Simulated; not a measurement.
# N4Ce2Sr2, PBE: a self-consistent calculation at fixed positions

Program: an electronic-structure code (development build), plane waves with its own PAW datasets. The cell is disordered. It was generated, and needn't be a real material.

## Input

Lengths are in Å, energies in eV and positions fractional. Keys for the starting density, mixing and convergence are left out.

```yaml
crystal:
  lattice:
    - [6.007166, 0.792805, -0.316838]
    - [0.542591, 4.979412, 0.909304]
    - [0.311382, -0.050665, 4.713288]
  atoms:
    - { symbol: "N", position: [0.530338, 0.997048, 0.959835] }
    - { symbol: "N", position: [0.838336, 0.073309, 0.879501] }
    - { symbol: "N", position: [0.998627, 0.304941, 0.798213] }
    - { symbol: "N", position: [0.401229, 0.468182, 0.826712] }
    - { symbol: Ce, position: [0.117755, 0.981547, 0.498052] }
    - { symbol: Ce, position: [0.514759, 0.284352, 0.324742] }
    - { symbol: Sr, position: [0.710499, 0.686381, 0.59097] }
    - { symbol: Sr, position: [0.040756, 0.61403, 0.086694] }
kpoints:
  mp_grid: { grid: [3, 4, 4], shift: [0.0, 0.0, 0.5] }
magnetization:
  spin_polarized: false
scf:
  occupations: { method: fermi_dirac }
  lower_state_search: "off"
hamiltonian:
  pseudopotentials: { kind: paw }
  xc: pbe
basis:
  ecutwfc: 420
```

## Result

- Free energy: -21769.9196 eV per cell, -2721.2400 eV per atom (its zero depends on the PAW datasets)
- Energy extrapolated to zero smearing: -21769.7063 eV per cell
- Valence electrons: 64
- k-points at the start of the run: 24
- Spin: not polarised

Electrons near each atom are the smooth valence density's integral over a sphere (radii in Å: N 1.02, Ce 1.40, Sr 1.40). The spheres may overlap, only waves up to 11 Å⁻¹ are summed, and the values aren't ionic charges.

| Atom | Electrons |
|---|---|
| N 1 | 4.44 |
| N 2 | 4.65 |
| N 3 | 4.75 |
| N 4 | 4.57 |
| Ce 5 | 9.56 |
| Ce 6 | 9.51 |
| Sr 7 | 8.37 |
| Sr 8 | 8.43 |

Long-wave Fourier components of the smooth valence density, as its integral over the cell times exp(-iG·r), in electrons:

| h k l | d, Å | Re | Im |
|---|---|---|---|
| 1 0 0 | 5.911 | 1.99 | 2.37 |
| 0 1 0 | 4.883 | 0.57 | -2.57 |
| 0 0 1 | 4.649 | -0.57 | 5.22 |
| 1 1 0 | 4.266 | -0.04 | 6.16 |
| 0 1 1 | 3.710 | -4.39 | -1.10 |
| 1 0 -1 | 3.706 | 5.30 | -3.17 |
| 1 0 1 | 3.605 | -2.14 | 2.98 |
| 1 -1 0 | 3.406 | 3.82 | -3.36 |
| 1 1 1 | 3.376 | 3.37 | 9.56 |
| 0 1 -1 | 3.104 | -2.01 | -2.07 |
| 2 0 0 | 2.955 | 11.0 | -4.59 |
| 1 1 -1 | 2.953 | -10.5 | 8.04 |
| 1 -1 -1 | 2.951 | -0.88 | 3.75 |
| 2 1 0 | 2.826 | 2.57 | -10.4 |

This state isn't known to be the ground state.
